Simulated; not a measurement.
# Si4Ru4Er2, PBE: a self-consistent calculation at fixed positions

Program: an electronic-structure code (development build), plane waves with its own PAW datasets. The cell matches entry 1528010 of the Crystallography Open Database, at 0.997 times its volume per atom.

## Input

Lengths are in Å, energies in eV and positions fractional. Keys for the starting density, mixing and convergence are left out.

```yaml
crystal:
  lattice:
    - [0.0, 4.02150431, 0.0]
    - [2.01075216, -2.01075216, 4.90102109]
    - [-4.02150431, 0.0, 9.80204218]
  atoms:
    - { symbol: Si, position: [0.189, 0.378, 0.189] }
    - { symbol: Si, position: [0.689, 0.378, 0.689] }
    - { symbol: Si, position: [0.311, 0.622, 0.311] }
    - { symbol: Si, position: [0.811, 0.622, 0.811] }
    - { symbol: Ru, position: [0.125, 0.25, 0.625], spin: 2.0 }
    - { symbol: Ru, position: [0.625, 0.25, 0.125], spin: 2.0 }
    - { symbol: Ru, position: [0.375, 0.75, 0.875], spin: 2.0 }
    - { symbol: Ru, position: [0.875, 0.75, 0.375], spin: 2.0 }
    - { symbol: Er, position: [0.0, 0.0, 0.0], spin: 3.0 }
    - { symbol: Er, position: [0.5, 0.0, 0.5], spin: 3.0 }
kpoints:
  mp_grid: { grid: [5, 5, 3], shift: [0.0, 0.5, 0.5] }
magnetization:
  spin_polarized: true
scf:
  occupations: { method: fermi_dirac }
hamiltonian:
  pseudopotentials: { kind: paw }
  xc: pbe
basis:
  ecutwfc: 420
```

## Result

- Free energy: -50240.4890 eV per cell, -5024.0489 eV per atom (its zero depends on the PAW datasets)
- Energy extrapolated to zero smearing: -50240.2888 eV per cell
- Valence electrons: 124
- k-points at the start of the run: 38 (the crystal's symmetry wasn't imposed)
- Spin: collinear
- Total spin moment of the cell: about 5.4 μB

Electrons near each atom are the smooth valence density's integral over a sphere (radii in Å: Si 1.40, Ru 1.40, Er 1.40). The spheres may overlap, only waves up to 11 Å⁻¹ are summed, and the values aren't ionic charges. The spin moments are the program's own, from other spheres that don't overlap.

| Atom | Electrons | Spin moment, μB |
|---|---|---|
| Si 1 | 4.11 | 0.00 |
| Si 2 | 4.11 | 0.00 |
| Si 3 | 4.11 | 0.00 |
| Si 4 | 4.11 | 0.00 |
| Ru 5 | 15.54 | 0.02 |
| Ru 6 | 15.54 | 0.02 |
| Ru 7 | 15.54 | 0.02 |
| Ru 8 | 15.54 | 0.02 |
| Er 9 | 19.94 | 2.64 |
| Er 10 | 19.94 | 2.64 |

Long-wave Fourier components of the smooth valence density, as its integral over the cell times exp(-iG·r), in electrons:

| h k l | d, Å | Re | Im |
|---|---|---|---|
| 0 1 2 | 4.901 | -15.7 | 0.00 |
| 0 1 0 | 3.720 | 27.6 | 0.00 |
| 0 0 2 | 3.720 | 27.6 | 0.00 |
| 1 -1 -1 | 3.720 | 27.6 | 0.00 |
| 1 0 1 | 3.720 | 27.6 | 0.00 |
| 1 -1 1 | 2.844 | -5.15 | 0.00 |
| 1 0 -1 | 2.844 | -5.15 | 0.00 |
| 0 2 2 | 2.536 | 27.2 | 0.00 |
| 1 -2 -3 | 2.536 | 27.2 | 0.00 |
| 0 1 4 | 2.536 | 27.2 | 0.00 |
| 1 1 3 | 2.536 | 27.2 | 0.00 |
| 1 -2 -1 | 2.460 | 56.1 | 0.00 |
| 1 0 3 | 2.460 | 56.1 | 0.00 |
| 1 1 1 | 2.460 | 56.1 | 0.00 |

This state isn't known to be the ground state. An open f shell has many self-consistent states, and a run often ends in a higher one.
